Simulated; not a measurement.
# Ce2Cr2Ge6, a composed functional: a self-consistent calculation at fixed positions

Program: an electronic-structure code (development build), plane waves with its own PAW datasets. The cell is strained, with displaced atoms. It was generated, and needn't be a real material.

## Input

Lengths are in Å, energies in eV and positions fractional. Keys for the starting density, mixing and convergence are left out.

```yaml
crystal:
  lattice:
    - [6.208194, 0.092939, 0.201496]
    - [-3.023609, 5.309889, -0.123661]
    - [0.18748, -0.024617, 5.982959]
  atoms:
    - { symbol: Ce, position: [0.347175, 0.703628, 0.707885] }
    - { symbol: Ce, position: [0.647027, 0.30545, 0.236023] }
    - { symbol: Cr, position: [0.9681, 0.989559, 0.995384] }
    - { symbol: Cr, position: [0.980312, 0.995665, 0.498545] }
    - { symbol: Ge, position: [0.20674, 0.360544, 0.239815] }
    - { symbol: Ge, position: [0.789197, 0.209524, 0.748404] }
    - { symbol: Ge, position: [0.578441, 0.773562, 0.258856] }
    - { symbol: Ge, position: [0.822195, 0.626757, 0.688391] }
    - { symbol: Ge, position: [0.224951, 0.826063, 0.258192] }
    - { symbol: Ge, position: [0.465362, 0.215339, 0.717372] }
kpoints:
  mp_grid: { grid: [4, 4, 3], shift: [0.0, 0.5, 0.5] }
magnetization:
  spin_polarized: false
scf:
  occupations: { method: fermi_dirac, width: 0.0183 }
  lower_state_search: "off"
hamiltonian:
  pseudopotentials: { kind: paw }
  xc: { exchange: pbe, correlation: pbe }
basis:
  ecutwfc: 420
```

## Result

- Free energy: -45676.4553 eV per cell, -4567.6455 eV per atom (its zero depends on the PAW datasets)
- Energy extrapolated to zero smearing: -45676.4469 eV per cell
- Valence electrons: 136
- k-points at the start of the run: 24
- Spin: not polarised

Electrons near each atom are the smooth valence density's integral over a sphere (radii in Å: Ce 1.40, Cr 1.40, Ge 1.40). The spheres may overlap, only waves up to 11 Å⁻¹ are summed, and the values aren't ionic charges.

| Atom | Electrons |
|---|---|
| Ce 1 | 9.37 |
| Ce 2 | 9.38 |
| Cr 3 | 13.16 |
| Cr 4 | 13.44 |
| Ge 5 | 13.09 |
| Ge 6 | 13.52 |
| Ge 7 | 13.20 |
| Ge 8 | 13.22 |
| Ge 9 | 13.09 |
| Ge 10 | 13.45 |

Long-wave Fourier components of the smooth valence density, as its integral over the cell times exp(-iG·r), in electrons:

| h k l | d, Å | Re | Im |
|---|---|---|---|
| 0 0 1 | 5.973 | -9.58 | -1.19 |
| 1 0 0 | 5.436 | 4.70 | 5.93 |
| 0 1 0 | 5.354 | 15.8 | -0.21 |
| 1 -1 0 | 5.294 | 8.83 | -1.22 |
| 1 0 1 | 4.127 | -22.0 | 1.22 |
| 1 -1 1 | 4.085 | 17.6 | -2.61 |
| 0 1 -1 | 4.007 | -11.9 | -3.17 |
| 0 1 1 | 3.968 | 15.7 | -5.22 |
| 1 0 -1 | 3.922 | 25.0 | -3.22 |
| 1 -1 -1 | 3.850 | -17.5 | 12.5 |
| 1 1 0 | 3.135 | 18.8 | 2.90 |
| 2 -1 0 | 3.098 | 23.8 | 4.40 |
| 1 -2 0 | 3.053 | 12.7 | -1.62 |
| 0 0 2 | 2.987 | -43.7 | -12.4 |

This state isn't known to be the ground state.
